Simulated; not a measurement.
# Na2Be2H6, r2SCAN: a self-consistent calculation at fixed positions

Program: an electronic-structure code (development build), plane waves with its own PAW datasets. The cell is disordered. It was generated, and needn't be a real material.

## Input

Lengths are in Å, energies in eV and positions fractional. Keys for the starting density, mixing and convergence are left out.

```yaml
crystal:
  lattice:
    - [4.626845, -0.510376, 0.277608]
    - [-0.326235, 4.111791, -0.006566]
    - [-0.862751, 0.067371, 3.794619]
  atoms:
    - { symbol: Na, position: [0.250582, 0.238409, 0.615232] }
    - { symbol: Na, position: [0.671986, 0.824098, 0.505455] }
    - { symbol: Be, position: [0.798273, 0.337877, 0.845438] }
    - { symbol: Be, position: [0.328567, 0.744073, 0.95725] }
    - { symbol: H, position: [0.981746, 0.700136, 0.89396] }
    - { symbol: H, position: [0.828651, 0.301385, 0.37628] }
    - { symbol: H, position: [0.397363, 0.081252, 0.18696] }
    - { symbol: H, position: [0.787101, 0.659282, 0.050777] }
    - { symbol: H, position: [0.15854, 0.130539, 0.101888] }
    - { symbol: H, position: [0.948512, 0.955815, 0.973946] }
kpoints:
  mp_grid: { grid: [4, 5, 5], shift: [0.0, 0.5, 0.0] }
magnetization:
  spin_polarized: false
scf:
  occupations: { method: fermi_dirac, width: 0.0125 }
  lower_state_search: "off"
hamiltonian:
  pseudopotentials: { kind: paw }
  xc: r2scan
basis:
  ecutwfc: 500
```

## Result

- Free energy: -3251.4264 eV per cell, -325.1426 eV per atom (its zero depends on the PAW datasets)
- Energy extrapolated to zero smearing: -3251.4254 eV per cell
- Valence electrons: 28
- k-points at the start of the run: 51
- Spin: not polarised

Electrons near each atom are the smooth valence density's integral over a sphere (radii in Å: Na 1.40, Be 1.31, H 0.66). The spheres may overlap, only waves up to 11 Å⁻¹ are summed, and the values aren't ionic charges.

| Atom | Electrons |
|---|---|
| Na 1 | 8.70 |
| Na 2 | 8.74 |
| Be 3 | 1.93 |
| Be 4 | 1.86 |
| H 5 | 0.75 |
| H 6 | 0.63 |
| H 7 | 0.69 |
| H 8 | 0.68 |
| H 9 | 0.64 |
| H 10 | 0.70 |

Long-wave Fourier components of the smooth valence density, as its integral over the cell times exp(-iG·r), in electrons:

| h k l | d, Å | Re | Im |
|---|---|---|---|
| 1 0 0 | 4.521 | -1.91 | -0.08 |
| 0 1 0 | 4.051 | 4.36 | -0.73 |
| 0 0 1 | 3.840 | -8.91 | 4.74 |
| 1 -1 0 | 3.340 | 10.2 | 3.53 |
| 1 0 -1 | 3.190 | 0.31 | -1.76 |
| 0 1 1 | 2.790 | 0.39 | 0.11 |
| 0 1 -1 | 2.783 | -5.51 | 0.68 |
| 1 1 0 | 2.773 | -12.9 | -1.61 |
| 1 0 1 | 2.719 | 7.59 | -0.64 |
| 1 -1 -1 | 2.685 | -6.92 | -10.1 |
| 1 -1 1 | 2.381 | -6.61 | -1.55 |
| 1 1 -1 | 2.359 | 10.4 | 4.21 |
| 2 0 0 | 2.260 | -9.11 | -3.49 |
| 1 1 1 | 2.151 | 8.46 | -2.77 |

This state isn't known to be the ground state.
